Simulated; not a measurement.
# Ca2Ru6O8, PBE: a self-consistent calculation at fixed positions

Program: an electronic-structure code (development build), plane waves with its own PAW datasets. The cell is a known structure type with other elements put in, then strained and with its atoms displaced. It was generated, and needn't be a real material.

## Input

Lengths are in Å, energies in eV and positions fractional. Keys for the starting density, mixing and convergence are left out.

```yaml
crystal:
  lattice:
    - [5.527326, -0.001544, 0.027668]
    - [-0.001544, 5.757892, 0.051864]
    - [0.027668, 0.051864, 5.569732]
  atoms:
    - { symbol: Ca, position: [0.994867, 0.029964, 0.984393] }
    - { symbol: Ca, position: [0.502852, 0.496768, 0.481858] }
    - { symbol: Ru, position: [0.24988, 0.994559, 0.551797] }
    - { symbol: Ru, position: [0.512072, 0.753957, 0.989939] }
    - { symbol: Ru, position: [0.767104, 9.0e-06, 0.529499] }
    - { symbol: Ru, position: [0.519895, 0.256403, 0.981711] }
    - { symbol: Ru, position: [0.012574, 0.513504, 0.729509] }
    - { symbol: Ru, position: [0.009262, 0.530536, 0.258634] }
    - { symbol: O, position: [0.264593, 0.279291, 0.285368] }
    - { symbol: O, position: [0.263038, 0.747765, 0.753352] }
    - { symbol: O, position: [0.720956, 0.752813, 0.251278] }
    - { symbol: O, position: [0.744767, 0.235777, 0.770873] }
    - { symbol: O, position: [0.749807, 0.777262, 0.755678] }
    - { symbol: O, position: [0.752137, 0.242765, 0.270884] }
    - { symbol: O, position: [0.229613, 0.22568, 0.712538] }
    - { symbol: O, position: [0.297959, 0.757899, 0.281002] }
kpoints:
  mp_grid: { grid: [3, 3, 3], shift: [0.0, 0.0, 0.0] }
magnetization:
  spin_polarized: false
scf:
  occupations: { method: fermi_dirac }
  lower_state_search: "off"
hamiltonian:
  pseudopotentials: { kind: paw }
  xc: pbe
basis:
  ecutwfc: 420
```

## Result

- Free energy: -43436.9725 eV per cell, -2714.8108 eV per atom (its zero depends on the PAW datasets)
- Energy extrapolated to zero smearing: -43436.6914 eV per cell
- Valence electrons: 164
- k-points at the start of the run: 14
- Spin: not polarised

Electrons near each atom are the smooth valence density's integral over a sphere (radii in Å: Ca 1.40, Ru 1.40, O 0.95). The spheres may overlap, only waves up to 11 Å⁻¹ are summed, and the values aren't ionic charges.

| Atom | Electrons |
|---|---|
| Ca 1 | 8.84 |
| Ca 2 | 8.97 |
| Ru 3 | 16.66 |
| Ru 4 | 16.07 |
| Ru 5 | 15.96 |
| Ru 6 | 15.82 |
| Ru 7 | 15.41 |
| Ru 8 | 15.30 |
| O 9 | 5.70 |
| O 10 | 5.93 |
| O 11 | 5.79 |
| O 12 | 5.97 |
| O 13 | 5.93 |
| O 14 | 5.71 |
| O 15 | 6.03 |
| O 16 | 5.75 |

Long-wave Fourier components of the smooth valence density, as its integral over the cell times exp(-iG·r), in electrons:

| h k l | d, Å | Re | Im |
|---|---|---|---|
| 0 1 0 | 5.757 | 1.65 | 2.59 |
| 0 0 1 | 5.569 | -4.95 | 8.89 |
| 1 0 0 | 5.527 | -1.45 | 1.43 |
| 0 1 1 | 4.040 | -5.31 | 9.42 |
| 1 -1 0 | 3.989 | -9.27 | 4.14 |
| 1 1 0 | 3.986 | -6.66 | 2.37 |
| 0 1 -1 | 3.966 | -8.75 | -9.80 |
| 1 0 1 | 3.943 | -11.0 | 7.84 |
| 1 0 -1 | 3.904 | -14.4 | 3.05 |
| 1 1 1 | 3.272 | 3.23 | -0.79 |
| 1 -1 -1 | 3.251 | -2.41 | 1.41 |
| 1 -1 1 | 3.234 | 1.20 | 0.77 |
| 1 1 -1 | 3.211 | 0.97 | -1.95 |
| 0 2 0 | 2.879 | -4.63 | -4.05 |

This state isn't known to be the ground state.
